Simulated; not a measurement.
# Ge2Os, r2SCAN with spin-orbit coupling: a self-consistent calculation at fixed positions

Program: an electronic-structure code (development build), plane waves with its own PAW datasets. The cell is a known structure type with other elements put in, then strained and with its atoms displaced. It was generated, and needn't be a real material.

## Input

Lengths are in Å, energies in eV and positions fractional. Keys for the starting density, mixing and convergence are left out.

```yaml
crystal:
  lattice:
    - [3.629955, 0.019804, 0.034258]
    - [-1.797827, 3.219192, -0.001518]
    - [0.037083, 0.019512, 3.795973]
  atoms:
    - { symbol: Ge, position: [0.298647, 0.627889, 0.528543] }
    - { symbol: Ge, position: [0.659581, 0.329582, 0.520061] }
    - { symbol: Os, position: [0.000839, 0.001659, 0.997651] }
kpoints:
  mp_grid: { grid: [6, 6, 5], shift: [0.5, 0.0, 0.5] }
magnetization:
  noncollinear: true
  spin_orbit: true
scf:
  occupations: { method: fermi_dirac }
hamiltonian:
  pseudopotentials: { kind: paw_fr }
  xc: r2scan
basis:
  ecutwfc: 500
```

## Result

- Free energy: -19966.7278 eV per cell, -6655.5759 eV per atom (its zero depends on the PAW datasets)
- Energy extrapolated to zero smearing: -19966.6830 eV per cell
- Valence electrons: 44
- k-points at the start of the run: 90
- Spin: spinor wavefunctions, with every site's spin moment under 0.01 μB

Electrons near each atom are the smooth valence density's integral over a sphere (radii in Å: Ge 1.40, Os 1.40). The spheres may overlap, only waves up to 11 Å⁻¹ are summed, and the values aren't ionic charges.

| Atom | Electrons |
|---|---|
| Ge 1 | 14.08 |
| Ge 2 | 14.06 |
| Os 3 | 14.73 |

Long-wave Fourier components of the smooth valence density, as its integral over the cell times exp(-iG·r), in electrons:

| h k l | d, Å | Re | Im |
|---|---|---|---|
| 0 0 1 | 3.795 | -10.3 | 3.51 |
| 0 1 0 | 3.229 | -2.04 | -1.72 |
| 1 0 0 | 3.178 | 1.32 | -1.19 |
| 1 -1 0 | 3.150 | 0.08 | 0.08 |
| 0 1 1 | 2.471 | 17.0 | -0.14 |
| 1 0 1 | 2.463 | 14.8 | -0.08 |
| 0 1 -1 | 2.447 | 17.2 | 2.73 |
| 1 -1 1 | 2.438 | 14.8 | -1.03 |
| 1 0 -1 | 2.411 | 13.4 | 1.69 |
| 1 -1 -1 | 2.410 | 15.4 | 1.17 |
| 0 0 2 | 1.898 | 18.0 | -4.05 |
| 1 1 0 | 1.860 | 17.4 | 3.42 |
| 1 -2 0 | 1.843 | 17.7 | -1.75 |
| 2 -1 0 | 1.815 | 17.4 | 1.70 |

This state isn't known to be the ground state.
